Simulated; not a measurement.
# Ba2CoO6W, PBE: a self-consistent calculation at fixed positions

Program: an electronic-structure code (development build), plane waves with its own PAW datasets. The cell matches entry 4031514 of the Crystallography Open Database, at 1.010 times its volume per atom.

## Input

Lengths are in Å, energies in eV and positions fractional. Keys for the starting density, mixing and convergence are left out.

```yaml
crystal:
  lattice:
    - [0.0, 4.06812, 4.06812]
    - [4.06812, 0.0, 4.06812]
    - [4.06812, 4.06812, 0.0]
  atoms:
    - { symbol: Ba, position: [0.25, 0.25, 0.25] }
    - { symbol: Ba, position: [0.75, 0.75, 0.75] }
    - { symbol: Co, position: [0.0, 0.0, 0.0] }
    - { symbol: O, position: [0.7375, 0.2625, 0.2625] }
    - { symbol: O, position: [0.2625, 0.7375, 0.2625] }
    - { symbol: O, position: [0.2625, 0.7375, 0.7375] }
    - { symbol: O, position: [0.7375, 0.2625, 0.7375] }
    - { symbol: O, position: [0.2625, 0.2625, 0.7375] }
    - { symbol: O, position: [0.7375, 0.7375, 0.2625] }
    - { symbol: W, position: [0.5, 0.5, 0.5] }
kpoints:
  mp_grid: { grid: [4, 4, 4], shift: [0.0, 0.0, 0.0] }
magnetization:
  spin_polarized: false
scf:
  occupations: { method: fermi_dirac }
  lower_state_search: "off"
hamiltonian:
  pseudopotentials: { kind: paw }
  xc: pbe
basis:
  ecutwfc: 420
```

## Result

- Free energy: -30822.0720 eV per cell, -3082.2072 eV per atom (its zero depends on the PAW datasets)
- Energy extrapolated to zero smearing: -30821.9998 eV per cell
- Valence electrons: 87
- k-points at the start of the run: 8
- Spin: not polarised

Electrons near each atom are the smooth valence density's integral over a sphere (radii in Å: Ba 1.40, Co 1.39, O 0.95, W 1.40). The spheres may overlap, only waves up to 11 Å⁻¹ are summed, and the values aren't ionic charges.

| Atom | Electrons |
|---|---|
| Ba 1 | 7.41 |
| Ba 2 | 7.41 |
| Co 3 | 16.41 |
| O 4 | 5.72 |
| O 5 | 5.72 |
| O 6 | 5.72 |
| O 7 | 5.72 |
| O 8 | 5.72 |
| O 9 | 5.72 |
| W 10 | 13.47 |

Long-wave Fourier components of the smooth valence density, as its integral over the cell times exp(-iG·r), in electrons:

| h k l | d, Å | Re | Im |
|---|---|---|---|
| 0 0 1 | 4.697 | 1.96 | 0.00 |
| 0 1 0 | 4.697 | 1.96 | 0.00 |
| 1 0 0 | 4.697 | 1.96 | 0.00 |
| 1 1 1 | 4.697 | 1.96 | 0.00 |
| 0 1 1 | 4.068 | 23.2 | 0.00 |
| 1 0 1 | 4.068 | 23.2 | 0.00 |
| 1 1 0 | 4.068 | 23.2 | 0.00 |
| 0 1 -1 | 2.877 | 16.8 | 0.00 |
| 1 0 -1 | 2.877 | 16.8 | 0.00 |
| 1 1 2 | 2.877 | 16.8 | 0.00 |
| 1 2 1 | 2.877 | 16.8 | 0.00 |
| 1 -1 0 | 2.877 | 16.8 | 0.00 |
| 2 1 1 | 2.877 | 16.8 | 0.00 |
| 0 1 2 | 2.453 | 6.25 | 0.00 |

This state isn't known to be the ground state.
